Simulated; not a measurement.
# O4W2, r2SCAN: a self-consistent calculation at fixed positions

Program: an electronic-structure code (development build), plane waves with its own PAW datasets. The cell is a known structure type with other elements put in, at an estimated volume. It was generated, and needn't be a real material.

## Input

Lengths are in Å, energies in eV and positions fractional. Keys for the starting density, mixing and convergence are left out.

```yaml
crystal:
  lattice:
    - [4.6770292, 0.0, 0.0]
    - [0.0, 4.6770292, 0.0]
    - [0.0, 0.0, 3.01597247]
  atoms:
    - { symbol: O, position: [0.3053, 0.3053, 0.0] }
    - { symbol: O, position: [0.1947, 0.8053, 0.5] }
    - { symbol: O, position: [0.6947, 0.6947, 0.0] }
    - { symbol: O, position: [0.8053, 0.1947, 0.5] }
    - { symbol: W, position: [0.0, 0.0, 0.0] }
    - { symbol: W, position: [0.5, 0.5, 0.5] }
kpoints:
  mp_grid: { grid: [4, 4, 6], shift: [0.0, 0.0, 0.5] }
magnetization:
  spin_polarized: false
scf:
  occupations: { method: cold, width: 0.0277 }
  lower_state_search: "off"
hamiltonian:
  pseudopotentials: { kind: paw }
  xc: r2scan
basis:
  ecutwfc: 500
```

## Result

- Free energy: -23069.1466 eV per cell, -3844.8578 eV per atom (its zero depends on the PAW datasets)
- Energy extrapolated to zero smearing: -23069.1464 eV per cell
- Valence electrons: 52
- k-points at the start of the run: 18
- Spin: not polarised

Electrons near each atom are the smooth valence density's integral over a sphere (radii in Å: O 0.95, W 1.40). The spheres may overlap, only waves up to 11 Å⁻¹ are summed, and the values aren't ionic charges.

| Atom | Electrons |
|---|---|
| O 1 | 5.88 |
| O 2 | 5.88 |
| O 3 | 5.88 |
| O 4 | 5.88 |
| W 5 | 13.11 |
| W 6 | 13.11 |

Long-wave Fourier components of the smooth valence density, as its integral over the cell times exp(-iG·r), in electrons:

| h k l | d, Å | Re | Im |
|---|---|---|---|
| 1 1 0 | 3.307 | 18.1 | 0.00 |
| 1 -1 0 | 3.307 | 18.1 | 0.00 |
| 0 1 1 | 2.535 | 6.49 | 0.00 |
| 0 1 -1 | 2.535 | 6.49 | 0.00 |
| 1 0 1 | 2.535 | 6.49 | 0.00 |
| 1 0 -1 | 2.535 | 6.49 | 0.00 |
| 0 2 0 | 2.338 | -0.74 | 0.00 |
| 2 0 0 | 2.338 | -0.74 | 0.00 |
| 1 1 1 | 2.228 | -12.3 | 0.00 |
| 1 1 -1 | 2.228 | -12.3 | 0.00 |
| 1 -1 1 | 2.228 | 12.3 | 0.00 |
| 1 -1 -1 | 2.228 | 12.3 | 0.00 |
| 1 2 0 | 2.092 | 7.89 | 0.00 |
| 1 -2 0 | 2.092 | -7.89 | 0.00 |

This state isn't known to be the ground state.
